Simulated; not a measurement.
# La4H8, r2SCAN: a self-consistent calculation at fixed positions

Program: an electronic-structure code (development build), plane waves with its own PAW datasets. The cell is a known structure type with other elements put in, at an estimated volume, with no exact symmetry. It was generated, and needn't be a real material.

## Input

Lengths are in Å, energies in eV and positions fractional. Keys for the starting density, mixing and convergence are left out.

```yaml
crystal:
  lattice:
    - [6.29118596, 0.02592194, -0.02711141]
    - [0.01571752, 3.81068311, -0.02242905]
    - [-0.031126, -0.04246722, 7.19390662]
  atoms:
    - { symbol: La, position: [0.294017, 0.172256, 0.901089] }
    - { symbol: La, position: [0.254308, 0.779713, 0.404844] }
    - { symbol: La, position: [0.794908, 0.257835, 0.614578] }
    - { symbol: La, position: [0.779755, 0.739122, 0.091147] }
    - { symbol: H, position: [0.620482, 0.234048, 0.904163] }
    - { symbol: H, position: [0.862908, 0.702272, 0.438895] }
    - { symbol: H, position: [0.123986, 0.244038, 0.573583] }
    - { symbol: H, position: [0.36095, 0.740411, 0.094091] }
    - { symbol: H, position: [0.080947, 0.258846, 0.127057] }
    - { symbol: H, position: [0.464521, 0.792896, 0.647234] }
    - { symbol: H, position: [0.551567, 0.294381, 0.293285] }
    - { symbol: H, position: [0.932506, 0.766311, 0.859973] }
kpoints:
  mp_grid: { grid: [3, 5, 3], shift: [0.5, 0.0, 0.0] }
magnetization:
  spin_polarized: false
scf:
  occupations: { method: fermi_dirac }
  lower_state_search: "off"
hamiltonian:
  pseudopotentials: { kind: paw }
  xc: r2scan
basis:
  ecutwfc: 500
```

## Result

- Free energy: -25191.3669 eV per cell, -2099.2806 eV per atom (its zero depends on the PAW datasets)
- Energy extrapolated to zero smearing: -25191.2613 eV per cell
- Valence electrons: 52
- k-points at the start of the run: 23
- Spin: not polarised

Electrons near each atom are the smooth valence density's integral over a sphere (radii in Å: La 1.40, H 0.66). The spheres may overlap, only waves up to 11 Å⁻¹ are summed, and the values aren't ionic charges.

| Atom | Electrons |
|---|---|
| La 1 | 8.29 |
| La 2 | 8.23 |
| La 3 | 8.25 |
| La 4 | 8.26 |
| H 5 | 0.72 |
| H 6 | 0.69 |
| H 7 | 0.72 |
| H 8 | 0.69 |
| H 9 | 0.66 |
| H 10 | 0.66 |
| H 11 | 0.61 |
| H 12 | 0.71 |

Long-wave Fourier components of the smooth valence density, as its integral over the cell times exp(-iG·r), in electrons:

| h k l | d, Å | Re | Im |
|---|---|---|---|
| 0 0 1 | 7.193 | 0.98 | 1.23 |
| 1 0 0 | 6.291 | 1.28 | -0.16 |
| 1 0 -1 | 4.756 | -1.01 | 1.13 |
| 1 0 1 | 4.715 | -3.20 | 0.64 |
| 0 1 0 | 3.810 | 2.90 | 0.48 |
| 0 0 2 | 3.597 | 7.19 | -0.57 |
| 0 1 -1 | 3.384 | -8.70 | -1.55 |
| 0 1 1 | 3.351 | 10.9 | 1.54 |
| 1 1 0 | 3.271 | -0.65 | -3.16 |
| 1 -1 0 | 3.247 | -1.10 | -4.12 |
| 2 0 0 | 3.145 | -13.4 | 6.16 |
| 1 0 -2 | 3.134 | -11.7 | 2.06 |
| 1 0 2 | 3.111 | 13.7 | -3.62 |
| 1 1 -1 | 2.994 | -12.1 | 2.21 |

This state isn't known to be the ground state.
